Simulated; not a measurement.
# AuTb2Si4Al6, PBE: a self-consistent calculation at fixed positions

Program: an electronic-structure code (development build), plane waves with its own PAW datasets. The cell is strained, with displaced atoms. It was generated, and needn't be a real material.

## Input

Lengths are in Å, energies in eV and positions fractional. Keys for the starting density, mixing and convergence are left out.

```yaml
crystal:
  lattice:
    - [2.060682, 3.635366, 0.01073]
    - [-2.025178, 3.614868, -0.016586]
    - [0.097972, -2.430336, 16.742262]
  atoms:
    - { symbol: Au, position: [0.014891, 0.992461, 0.003144] }
    - { symbol: Tb, position: [0.431441, 0.442473, 0.307294] }
    - { symbol: Tb, position: [0.554022, 0.557604, 0.698143] }
    - { symbol: Si, position: [0.143687, 0.129467, 0.402944] }
    - { symbol: Si, position: [0.85536, 0.883603, 0.593564] }
    - { symbol: Al, position: [0.66953, 0.679527, 0.050014] }
    - { symbol: Al, position: [0.302621, 0.333542, 0.952072] }
    - { symbol: Al, position: [0.81581, 0.795563, 0.440605] }
    - { symbol: Al, position: [0.189228, 0.173431, 0.558507] }
    - { symbol: Si, position: [0.716817, 0.751704, 0.19932] }
    - { symbol: Si, position: [0.268837, 0.268029, 0.797805] }
    - { symbol: Al, position: [0.042035, 0.03958, 0.154306] }
    - { symbol: Al, position: [0.958504, 0.947224, 0.849555] }
kpoints:
  mp_grid: { grid: [5, 5, 1], shift: [0.5, 0.5, 0.5] }
magnetization:
  spin_polarized: false
scf:
  occupations: { method: fermi_dirac }
  lower_state_search: "off"
hamiltonian:
  pseudopotentials: { kind: paw }
  xc: pbe
basis:
  ecutwfc: 420
```

## Result

- Free energy: -38799.7310 eV per cell, -2984.5947 eV per atom (its zero depends on the PAW datasets)
- Energy extrapolated to zero smearing: -38798.8763 eV per cell
- Valence electrons: 91
- k-points at the start of the run: 13
- Spin: not polarised

Electrons near each atom are the smooth valence density's integral over a sphere (radii in Å: Au 1.40, Tb 1.40, Si 1.40, Al 1.40). The spheres may overlap, only waves up to 11 Å⁻¹ are summed, and the values aren't ionic charges.

| Atom | Electrons |
|---|---|
| Au 1 | 18.37 |
| Tb 2 | 16.95 |
| Tb 3 | 16.94 |
| Si 4 | 3.60 |
| Si 5 | 3.58 |
| Al 6 | 2.43 |
| Al 7 | 2.37 |
| Al 8 | 2.25 |
| Al 9 | 2.23 |
| Si 10 | 3.52 |
| Si 11 | 3.50 |
| Al 12 | 2.24 |
| Al 13 | 2.19 |

Long-wave Fourier components of the smooth valence density, as its integral over the cell times exp(-iG·r), in electrons:

| h k l | d, Å | Re | Im |
|---|---|---|---|
| 0 0 1 | 16.739 | 5.53 | -0.30 |
| 0 0 2 | 8.370 | -6.59 | 0.19 |
| 0 0 3 | 5.580 | 37.5 | -2.40 |
| 0 0 4 | 4.185 | 17.6 | -1.57 |
| 1 1 -1 | 3.616 | -6.14 | -1.85 |
| 1 1 0 | 3.587 | 28.1 | 0.24 |
| 1 0 0 | 3.568 | -7.75 | -2.47 |
| 1 0 -1 | 3.534 | 26.0 | -0.09 |
| 0 1 0 | 3.532 | -7.41 | 0.72 |
| 0 1 -1 | 3.515 | 25.1 | 1.47 |
| 1 1 -2 | 3.484 | 9.62 | -0.28 |
| 1 0 1 | 3.448 | 12.0 | -1.43 |
| 1 1 1 | 3.408 | 20.1 | -0.45 |
| 0 1 1 | 3.400 | 12.5 | 0.35 |

This state isn't known to be the ground state.
